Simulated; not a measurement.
# Ni4As4Se3, a composed functional: a self-consistent calculation at fixed positions

Program: an electronic-structure code (development build), plane waves with its own PAW datasets. The cell is a crystal's, with a point defect. It was generated, and needn't be a real material.

## Input

Lengths are in Å, energies in eV and positions fractional. Keys for the starting density, mixing and convergence are left out.

```yaml
crystal:
  lattice:
    - [5.964689, 0.141434, -0.157947]
    - [0.141434, 5.752297, -0.109937]
    - [-0.157947, -0.109937, 5.933375]
  atoms:
    - { symbol: Ni, position: [0.996603, 0.981762, 0.970409] }
    - { symbol: Ni, position: [0.496537, 0.02342, 0.503126] }
    - { symbol: Ni, position: [0.540905, 0.512791, 0.021877] }
    - { symbol: Ni, position: [0.998955, 0.474667, 0.519717] }
    - { symbol: As, position: [0.607659, 0.625639, 0.645769] }
    - { symbol: As, position: [0.903741, 0.375559, 0.096736] }
    - { symbol: As, position: [0.110956, 0.902151, 0.383896] }
    - { symbol: As, position: [0.388874, 0.079824, 0.898319] }
    - { symbol: Se, position: [0.125659, 0.611244, 0.88852] }
    - { symbol: Se, position: [0.891338, 0.12093, 0.617881] }
    - { symbol: Se, position: [0.606297, 0.887318, 0.108206] }
kpoints:
  mp_grid: { grid: [3, 3, 3], shift: [0.0, 0.5, 0.0] }
magnetization:
  spin_polarized: false
scf:
  occupations: { method: fermi_dirac }
  lower_state_search: "off"
hamiltonian:
  pseudopotentials: { kind: paw }
  xc:
    exchange: { pbe: { weight: 1.0, kappa: 0.481, mu: 0.1936 } }
    correlation: pbesol
basis:
  ecutwfc: 420
```

## Result

- Free energy: -59060.9524 eV per cell, -5369.1775 eV per atom (its zero depends on the PAW datasets)
- Energy extrapolated to zero smearing: -59060.8431 eV per cell
- Valence electrons: 180
- k-points at the start of the run: 14
- Spin: not polarised

Electrons near each atom are the smooth valence density's integral over a sphere (radii in Å: Ni 1.38, As 1.40, Se 1.40). The spheres may overlap, only waves up to 11 Å⁻¹ are summed, and the values aren't ionic charges.

| Atom | Electrons |
|---|---|
| Ni 1 | 17.94 |
| Ni 2 | 17.55 |
| Ni 3 | 17.77 |
| Ni 4 | 17.61 |
| As 5 | 13.82 |
| As 6 | 14.15 |
| As 7 | 14.05 |
| As 8 | 14.39 |
| Se 9 | 15.20 |
| Se 10 | 15.33 |
| Se 11 | 15.51 |

Long-wave Fourier components of the smooth valence density, as its integral over the cell times exp(-iG·r), in electrons:

| h k l | d, Å | Re | Im |
|---|---|---|---|
| 1 0 0 | 5.953 | 11.0 | 10.8 |
| 0 0 1 | 5.924 | 14.7 | 15.0 |
| 0 1 0 | 5.745 | 13.8 | 8.05 |
| 1 0 -1 | 4.312 | -11.6 | -2.59 |
| 1 1 0 | 4.234 | -2.53 | -19.3 |
| 0 1 -1 | 4.200 | -10.4 | 10.1 |
| 1 0 1 | 4.095 | -4.85 | -0.87 |
| 0 1 1 | 4.052 | -5.12 | 0.29 |
| 1 -1 0 | 4.040 | -14.5 | 2.80 |
| 1 1 -1 | 3.552 | 23.6 | 1.94 |
| 1 -1 -1 | 3.354 | 26.6 | -5.89 |
| 1 1 1 | 3.346 | 13.6 | 5.52 |
| 1 -1 1 | 3.323 | 21.7 | 2.05 |
| 2 0 0 | 2.977 | 66.2 | -16.4 |

This state isn't known to be the ground state.
